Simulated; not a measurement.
# O3NiNd, r2SCAN50: a self-consistent calculation at fixed positions

Program: an electronic-structure code (development build), plane waves with its own PAW datasets. The cell is a known structure type with other elements put in, at an estimated volume. It was generated, and needn't be a real material.

## Input

Lengths are in Å, energies in eV and positions fractional. Keys for the starting density, mixing and convergence are left out.

```yaml
crystal:
  lattice:
    - [3.723417, 0.0, 0.0]
    - [0.0, 3.723417, 0.0]
    - [0.0, 0.0, 3.723417]
  atoms:
    - { symbol: O, position: [0.5, 0.5, 0.0] }
    - { symbol: O, position: [0.0, 0.5, 0.5] }
    - { symbol: O, position: [0.5, 0.0, 0.5] }
    - { symbol: Ni, position: [0.5, 0.5, 0.5] }
    - { symbol: Nd, position: [0.0, 0.0, 0.0] }
kpoints:
  mp_grid: { grid: [3, 3, 3], shift: [0, 0, 0] }
magnetization:
  spin_polarized: false
scf:
  occupations: { method: fermi_dirac }
hamiltonian:
  pseudopotentials: { kind: paw }
  xc: r2scan50
basis:
  ecutwfc: 500
```

## Result

The hybrid ran on the mesh above. Its free energy and density were then corrected to a 5×5×5 mesh, by adding the change that an r2SCAN run showed between the two meshes.

- Free energy: -14883.4541 eV per cell, -2976.6908 eV per atom (its zero depends on the PAW datasets)
- Valence electrons: 50
- Spin: not polarised

Electrons near each atom are the smooth valence density's integral over a sphere (radii in Å: O 0.95, Ni 1.38, Nd 1.40). The spheres may overlap, only waves up to 11 Å⁻¹ are summed, and the values aren't ionic charges.

| Atom | Electrons |
|---|---|
| O 1 | 5.83 |
| O 2 | 5.83 |
| O 3 | 5.86 |
| Ni 4 | 19.32 |
| Nd 5 | 11.27 |

Long-wave Fourier components of the smooth valence density, as the integral over the cell of the density times exp(-iG·r), in electrons:

| h k l | d, Å | Re | Im |
|---|---|---|---|
| 0 0 1 | 3.723 | -11.6 | 0.00 |
| 0 1 0 | 3.723 | -11.6 | 0.00 |
| 1 0 0 | 3.723 | -11.6 | 0.00 |
| 0 1 1 | 2.633 | 13.8 | 0.00 |
| 0 1 -1 | 2.633 | 13.8 | 0.00 |
| 1 0 1 | 2.633 | 13.7 | 0.00 |
| 1 0 -1 | 2.633 | 13.7 | 0.00 |
| 1 1 0 | 2.633 | 13.8 | 0.00 |
| 1 -1 0 | 2.633 | 13.8 | 0.00 |
| 1 1 1 | 2.150 | 2.73 | 0.00 |
| 1 1 -1 | 2.150 | 2.75 | 0.00 |
| 1 -1 1 | 2.150 | 2.75 | 0.00 |
| 1 -1 -1 | 2.150 | 2.73 | 0.00 |
| 0 0 2 | 1.862 | 20.5 | 0.00 |

This state isn't known to be the ground state. Spin polarisation was switched off, and a magnetic state may lie much lower.
